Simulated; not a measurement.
# Fe, a composed functional: a self-consistent calculation at fixed positions

Program: an electronic-structure code (development build), plane waves with its own PAW datasets. The system is an isolated atom, molecule or cluster in a periodic box.

## Input

Lengths are in Å, energies in eV and positions fractional. Keys for the starting density, mixing and convergence are left out.

```yaml
crystal:
  lattice:
    - [9.743918, 0.0, 0.0]
    - [0.0, 9.730448, 0.0]
    - [0.0, 0.0, 9.324084]
  atoms:
    - { symbol: Fe, position: [0.5, 0.5, 0.5], spin: 4.0 }
kpoints:
  mp_grid: { grid: [1, 1, 1], shift: [0.0, 0.0, 0.0] }
magnetization:
  spin_polarized: true
scf:
  occupations: { method: gaussian, width: 0.0522 }
hamiltonian:
  pseudopotentials: { kind: paw }
  xc: { exchange: b88, correlation: none }
basis:
  ecutwfc: 420
```

## Result

- Free energy: -4452.6858 eV per cell, -4452.6858 eV per atom (its zero depends on the PAW datasets)
- Energy extrapolated to zero smearing: -4452.6858 eV per cell
- Valence electrons: 16
- k-points at the start of the run: 1
- Spin: collinear
- Total spin moment of the cell: about 4.0 μB

Electrons near each atom are the smooth valence density's integral over a sphere (radii in Å: Fe 1.40). The spheres may overlap, only waves up to 11 Å⁻¹ are summed, and the values aren't ionic charges. The spin moments are the program's own, from other spheres that don't overlap.

| Atom | Electrons | Spin moment, μB |
|---|---|---|
| Fe 1 | 14.67 | 4.00 |

Long-wave Fourier components of the smooth valence density, as its integral over the cell times exp(-iG·r), in electrons:

| h k l | d, Å | Re | Im |
|---|---|---|---|
| 1 0 0 | 9.744 | -15.4 | 0.00 |
| 0 1 0 | 9.730 | -15.3 | 0.00 |
| 0 0 1 | 9.324 | -15.2 | 0.00 |
| 1 1 0 | 6.885 | 14.7 | 0.00 |
| 1 -1 0 | 6.885 | 14.7 | 0.00 |
| 1 0 1 | 6.737 | 14.7 | 0.00 |
| 1 0 -1 | 6.737 | 14.7 | 0.00 |
| 0 1 1 | 6.732 | 14.6 | 0.00 |
| 0 1 -1 | 6.732 | 14.6 | 0.00 |
| 1 1 1 | 5.539 | -14.1 | 0.00 |
| 1 1 -1 | 5.539 | -14.1 | 0.00 |
| 1 -1 1 | 5.539 | -14.1 | 0.00 |
| 1 -1 -1 | 5.539 | -14.1 | 0.00 |
| 2 0 0 | 4.872 | 13.9 | 0.00 |

This state isn't known to be the ground state.
